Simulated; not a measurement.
# Ba5S5, PBE: a self-consistent calculation at fixed positions

Program: an electronic-structure code (development build), plane waves with its own PAW datasets. The system is an isolated atom, molecule or cluster in a periodic box.

## Input

Lengths are in Å, energies in eV and positions fractional. Keys for the starting density, mixing and convergence are left out.

```yaml
crystal:
  lattice:
    - [14.569231, 0.0, 0.0]
    - [0.0, 13.251686, 0.0]
    - [0.0, 0.0, 14.273628]
  atoms:
    - { symbol: Ba, position: [0.42008446, 0.590934385, 0.564533459] }
    - { symbol: S, position: [0.604688779, 0.698560204, 0.62747782] }
    - { symbol: S, position: [0.549968477, 0.443144682, 0.465714408] }
    - { symbol: S, position: [0.434358107, 0.708014567, 0.370888004] }
    - { symbol: S, position: [0.439973713, 0.436417476, 0.728919717] }
    - { symbol: Ba, position: [0.734419809, 0.547633369, 0.525564268] }
    - { symbol: Ba, position: [0.561216124, 0.555196246, 0.271080283] }
    - { symbol: Ba, position: [0.399549333, 0.299385917, 0.375647813] }
    - { symbol: S, position: [0.265580191, 0.458696992, 0.480658832] }
    - { symbol: Ba, position: [0.571234053, 0.291985433, 0.628900912] }
kpoints:
  mp_grid: { grid: [1, 1, 1], shift: [0.0, 0.0, 0.0] }
magnetization:
  spin_polarized: false
scf:
  occupations: { method: fermi_dirac }
  lower_state_search: "off"
hamiltonian:
  pseudopotentials: { kind: paw }
  xc: pbe
basis:
  ecutwfc: 420
```

## Result

- Free energy: -34262.9339 eV per cell, -3426.2934 eV per atom (its zero depends on the PAW datasets)
- Energy extrapolated to zero smearing: -34262.7099 eV per cell
- Valence electrons: 80
- k-points at the start of the run: 1
- Spin: not polarised

Electrons near each atom are the smooth valence density's integral over a sphere (radii in Å: Ba 1.40, S 1.32). The spheres may overlap, only waves up to 11 Å⁻¹ are summed, and the values aren't ionic charges.

| Atom | Electrons |
|---|---|
| Ba 1 | 7.35 |
| S 2 | 5.07 |
| S 3 | 5.27 |
| S 4 | 5.07 |
| S 5 | 5.08 |
| Ba 6 | 7.32 |
| Ba 7 | 7.33 |
| Ba 8 | 7.31 |
| S 9 | 5.06 |
| Ba 10 | 7.34 |

Long-wave Fourier components of the smooth valence density, as its integral over the cell times exp(-iG·r), in electrons:

| h k l | d, Å | Re | Im |
|---|---|---|---|
| 1 0 0 | 14.569 | -55.7 | 1.27 |
| 0 0 1 | 14.274 | -52.8 | 0.31 |
| 0 1 0 | 13.252 | -50.7 | -0.85 |
| 1 0 1 | 10.196 | 27.8 | -0.23 |
| 1 0 -1 | 10.196 | 38.5 | -0.85 |
| 1 1 0 | 9.803 | 27.1 | -0.02 |
| 1 -1 0 | 9.803 | 38.2 | -2.69 |
| 0 1 1 | 9.712 | 36.1 | 0.40 |
| 0 1 -1 | 9.712 | 30.6 | 0.08 |
| 1 1 1 | 8.081 | -20.3 | 1.20 |
| 1 1 -1 | 8.081 | -9.46 | -1.40 |
| 1 -1 1 | 8.081 | -18.9 | -1.02 |
| 1 -1 -1 | 8.081 | -23.9 | 3.97 |
| 2 0 0 | 7.285 | 17.8 | 0.94 |

This state isn't known to be the ground state.
